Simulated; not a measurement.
# C4B4Dy2, r2SCAN: a self-consistent calculation at fixed positions

Program: an electronic-structure code (development build), plane waves with its own PAW datasets. The cell is strained, with displaced atoms. It was generated, and needn't be a real material.

## Input

Lengths are in Å, energies in eV and positions fractional. Keys for the starting density, mixing and convergence are left out.

```yaml
crystal:
  lattice:
    - [5.416014, 0.003926, -0.007383]
    - [0.003926, 5.239916, 0.014198]
    - [-0.004895, 0.009414, 3.611446]
  atoms:
    - { symbol: C, position: [0.165475, 0.656734, 0.509503] }
    - { symbol: C, position: [0.336934, 0.151444, 0.510508] }
    - { symbol: C, position: [0.841084, 0.337853, 0.503917] }
    - { symbol: C, position: [0.659944, 0.835627, 0.482633] }
    - { symbol: B, position: [0.354044, 0.864372, 0.503185] }
    - { symbol: B, position: [0.13732, 0.36344, 0.517435] }
    - { symbol: B, position: [0.634748, 0.133402, 0.513326] }
    - { symbol: B, position: [0.872782, 0.654538, 0.514833] }
    - { symbol: Dy, position: [0.997771, 0.993469, 0.999867] }
    - { symbol: Dy, position: [0.49691, 0.514581, 0.002176] }
kpoints:
  mp_grid: { grid: [4, 4, 5], shift: [0.0, 0.5, 0.5] }
magnetization:
  spin_polarized: false
scf:
  occupations: { method: fermi_dirac }
  lower_state_search: standard
hamiltonian:
  pseudopotentials: { kind: paw }
  xc: r2scan
basis:
  ecutwfc: 500
```

## Result

- Free energy: -22864.8520 eV per cell, -2286.4852 eV per atom (its zero depends on the PAW datasets)
- Energy extrapolated to zero smearing: -22864.5596 eV per cell
- Valence electrons: 68
- k-points at the start of the run: 40
- Spin: not polarised

Electrons near each atom are the smooth valence density's integral over a sphere (radii in Å: C 1.06, B 1.15, Dy 1.40). The spheres may overlap, only waves up to 11 Å⁻¹ are summed, and the values aren't ionic charges.

| Atom | Electrons |
|---|---|
| C 1 | 4.46 |
| C 2 | 4.39 |
| C 3 | 4.25 |
| C 4 | 4.37 |
| B 5 | 3.98 |
| B 6 | 3.86 |
| B 7 | 3.80 |
| B 8 | 3.83 |
| Dy 9 | 17.98 |
| Dy 10 | 17.94 |

Long-wave Fourier components of the smooth valence density, as its integral over the cell times exp(-iG·r), in electrons:

| h k l | d, Å | Re | Im |
|---|---|---|---|
| 1 0 0 | 5.416 | 0.17 | -0.39 |
| 0 1 0 | 5.240 | 0.37 | 2.48 |
| 1 1 0 | 3.769 | 22.7 | -0.24 |
| 1 -1 0 | 3.763 | 22.6 | 1.28 |
| 0 0 1 | 3.611 | 10.1 | 0.47 |
| 1 0 -1 | 3.009 | -0.47 | -0.30 |
| 1 0 1 | 3.001 | 0.32 | 0.61 |
| 0 1 1 | 2.981 | 0.23 | 1.43 |
| 0 1 -1 | 2.966 | -0.52 | 1.53 |
| 2 0 0 | 2.708 | 18.6 | 0.82 |
| 0 2 0 | 2.620 | 18.1 | -1.30 |
| 1 -1 -1 | 2.613 | 26.5 | 1.34 |
| 1 1 1 | 2.610 | 26.6 | -0.36 |
| 1 1 -1 | 2.605 | 26.9 | -0.01 |

This state isn't known to be the ground state.
